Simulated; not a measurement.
# F6CuSn, r2SCAN +U: a self-consistent calculation at fixed positions

Program: an electronic-structure code (development build), plane waves with its own PAW datasets. The cell matches entry 1537437 of the Crystallography Open Database, at 0.965 times its volume per atom.

## Input

Lengths are in Å, energies in eV and positions fractional. Keys for the starting density, mixing and convergence are left out.

```yaml
crystal:
  lattice:
    - [2.53483453, 1.463484, 4.55249364]
    - [-2.53483453, 1.463484, 4.55249364]
    - [0.0, -2.92697788, 4.55249364]
  atoms:
    - { symbol: F, position: [0.421, 0.809, 0.019] }
    - { symbol: F, position: [0.019, 0.421, 0.809] }
    - { symbol: F, position: [0.809, 0.019, 0.421] }
    - { symbol: F, position: [0.579, 0.191, 0.981] }
    - { symbol: F, position: [0.981, 0.579, 0.191] }
    - { symbol: F, position: [0.191, 0.981, 0.579] }
    - { symbol: Cu, position: [0.5, 0.5, 0.5] }
    - { symbol: Sn, position: [0.0, 0.0, 0.0] }
kpoints:
  mp_grid: { grid: [4, 4, 4], shift: [0.5, 0.5, 0.5] }
magnetization:
  spin_polarized: true
scf:
  occupations: { method: fermi_dirac }
hamiltonian:
  pseudopotentials: { kind: paw }
  xc: r2scan
  hubbard:
    projectors: all-electron-ortho-atomic
    sites: [{ species: Cu, l: d, u_eff: 1.35 }]
basis:
  ecutwfc: 500
```

## Result

- Free energy: -17527.6471 eV per cell, -2190.9559 eV per atom (its zero depends on the PAW datasets)
- Energy extrapolated to zero smearing: -17527.6453 eV per cell
- Valence electrons: 75
- k-points at the start of the run: 32 (the crystal's symmetry wasn't imposed)
- Spin: collinear
- Total spin moment of the cell: about 1.0 μB

Electrons near each atom are the smooth valence density's integral over a sphere (radii in Å: F 0.96, Cu 1.40, Sn 1.40). The spheres may overlap, only waves up to 11 Å⁻¹ are summed, and the values aren't ionic charges. The spin moments are the program's own, from other spheres that don't overlap.

| Atom | Electrons | Spin moment, μB |
|---|---|---|
| F 1 | 6.75 | 0.02 |
| F 2 | 6.74 | 0.06 |
| F 3 | 6.75 | 0.02 |
| F 4 | 6.75 | 0.02 |
| F 5 | 6.74 | 0.06 |
| F 6 | 6.75 | 0.02 |
| Cu 7 | 17.54 | 0.82 |
| Sn 8 | 13.15 | 0.00 |

Eigenvalues of the Hubbard occupation matrices (spin up; spin down):

- Cu 7 3d: 0.99 0.99 0.99 0.99 0.99; 0.20 0.99 0.99 0.99 1.00

Long-wave Fourier components of the smooth valence density, as its integral over the cell times exp(-iG·r), in electrons:

| h k l | d, Å | Re | Im |
|---|---|---|---|
| 1 1 1 | 4.553 | -5.73 | 0.00 |
| 0 0 1 | 4.180 | -0.10 | 0.00 |
| 0 1 0 | 4.180 | -0.05 | 0.00 |
| 1 0 0 | 4.180 | -0.14 | 0.00 |
| 0 1 1 | 3.693 | 20.5 | 0.00 |
| 1 0 1 | 3.693 | 20.5 | 0.00 |
| 1 1 0 | 3.693 | 20.6 | 0.00 |
| 1 1 2 | 2.695 | 24.4 | 0.00 |
| 1 2 1 | 2.695 | 24.5 | 0.00 |
| 2 1 1 | 2.695 | 24.5 | 0.00 |
| 1 -1 0 | 2.535 | 7.03 | 0.00 |
| 0 1 -1 | 2.535 | 7.04 | 0.00 |
| 1 0 -1 | 2.535 | 7.06 | 0.00 |
| 1 2 2 | 2.319 | -10.6 | 0.00 |

This state isn't known to be the ground state.
